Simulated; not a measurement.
# Nd8S8, PBE: a self-consistent calculation at fixed positions

Program: an electronic-structure code (development build), plane waves with its own PAW datasets. The cell is strained, with displaced atoms. It was generated, and needn't be a real material.

## Input

Lengths are in Å, energies in eV and positions fractional. Keys for the starting density, mixing and convergence are left out.

```yaml
crystal:
  lattice:
    - [-5.678769, -0.105529, 0.003107]
    - [-2.738516, 5.725449, 8.591887]
    - [2.946467, 5.920604, -2.924749]
  atoms:
    - { symbol: Nd, position: [0.028614, 0.01759, 0.018243] }
    - { symbol: Nd, position: [0.44993, 0.517668, 0.463237] }
    - { symbol: Nd, position: [0.772658, 0.735693, 0.274726] }
    - { symbol: Nd, position: [0.647453, 0.139191, 0.387213] }
    - { symbol: Nd, position: [0.293734, 0.258487, 0.767918] }
    - { symbol: Nd, position: [0.893748, 0.356616, 0.094942] }
    - { symbol: Nd, position: [0.106988, 0.630842, 0.876617] }
    - { symbol: Nd, position: [0.414033, 0.885138, 0.638912] }
    - { symbol: S, position: [0.328467, 0.352366, 0.088737] }
    - { symbol: S, position: [0.327218, 0.735759, 0.296422] }
    - { symbol: S, position: [0.895516, 0.871233, 0.642368] }
    - { symbol: S, position: [0.491338, 0.986648, 0.986557] }
    - { symbol: S, position: [0.085109, 0.145643, 0.358417] }
    - { symbol: S, position: [0.722223, 0.25252, 0.788332] }
    - { symbol: S, position: [0.963626, 0.469072, 0.460618] }
    - { symbol: S, position: [0.595955, 0.675854, 0.885399] }
kpoints:
  mp_grid: { grid: [4, 2, 3], shift: [0.0, 0.0, 0.5] }
magnetization:
  spin_polarized: false
scf:
  occupations: { method: fermi_dirac }
  lower_state_search: "off"
hamiltonian:
  pseudopotentials: { kind: paw }
  xc: pbe
basis:
  ecutwfc: 420
```

## Result

- Free energy: -65880.6613 eV per cell, -4117.5413 eV per atom (its zero depends on the PAW datasets)
- Energy extrapolated to zero smearing: -65878.4184 eV per cell
- Valence electrons: 160
- k-points at the start of the run: 14
- Spin: not polarised

Electrons near each atom are the smooth valence density's integral over a sphere (radii in Å: Nd 1.40, S 1.32). The spheres may overlap, only waves up to 11 Å⁻¹ are summed, and the values aren't ionic charges.

| Atom | Electrons |
|---|---|
| Nd 1 | 11.60 |
| Nd 2 | 11.66 |
| Nd 3 | 11.62 |
| Nd 4 | 11.58 |
| Nd 5 | 11.81 |
| Nd 6 | 11.83 |
| Nd 7 | 11.54 |
| Nd 8 | 11.67 |
| S 9 | 5.60 |
| S 10 | 5.57 |
| S 11 | 5.42 |
| S 12 | 5.43 |
| S 13 | 5.51 |
| S 14 | 5.71 |
| S 15 | 5.40 |
| S 16 | 5.47 |

Long-wave Fourier components of the smooth valence density, as its integral over the cell times exp(-iG·r), in electrons:

| h k l | d, Å | Re | Im |
|---|---|---|---|
| 0 1 0 | 10.265 | 0.22 | -2.59 |
| 0 0 1 | 6.498 | 3.05 | -1.05 |
| 0 1 1 | 5.842 | 0.19 | -1.75 |
| 0 1 -1 | 5.196 | 2.54 | -10.1 |
| 1 0 -1 | 5.181 | 3.41 | 2.37 |
| 0 2 0 | 5.132 | -9.86 | -2.79 |
| 1 1 0 | 5.034 | -3.24 | -0.79 |
| 1 1 -1 | 5.017 | 3.07 | 0.72 |
| 1 0 0 | 4.946 | -1.28 | -1.56 |
| 1 -1 -1 | 4.312 | -4.99 | 0.67 |
| 0 2 1 | 4.307 | -10.2 | 0.80 |
| 1 2 0 | 4.187 | 5.01 | -8.37 |
| 1 2 -1 | 4.043 | -0.24 | -3.47 |
| 1 -1 0 | 4.040 | -0.91 | 6.65 |

This state isn't known to be the ground state.
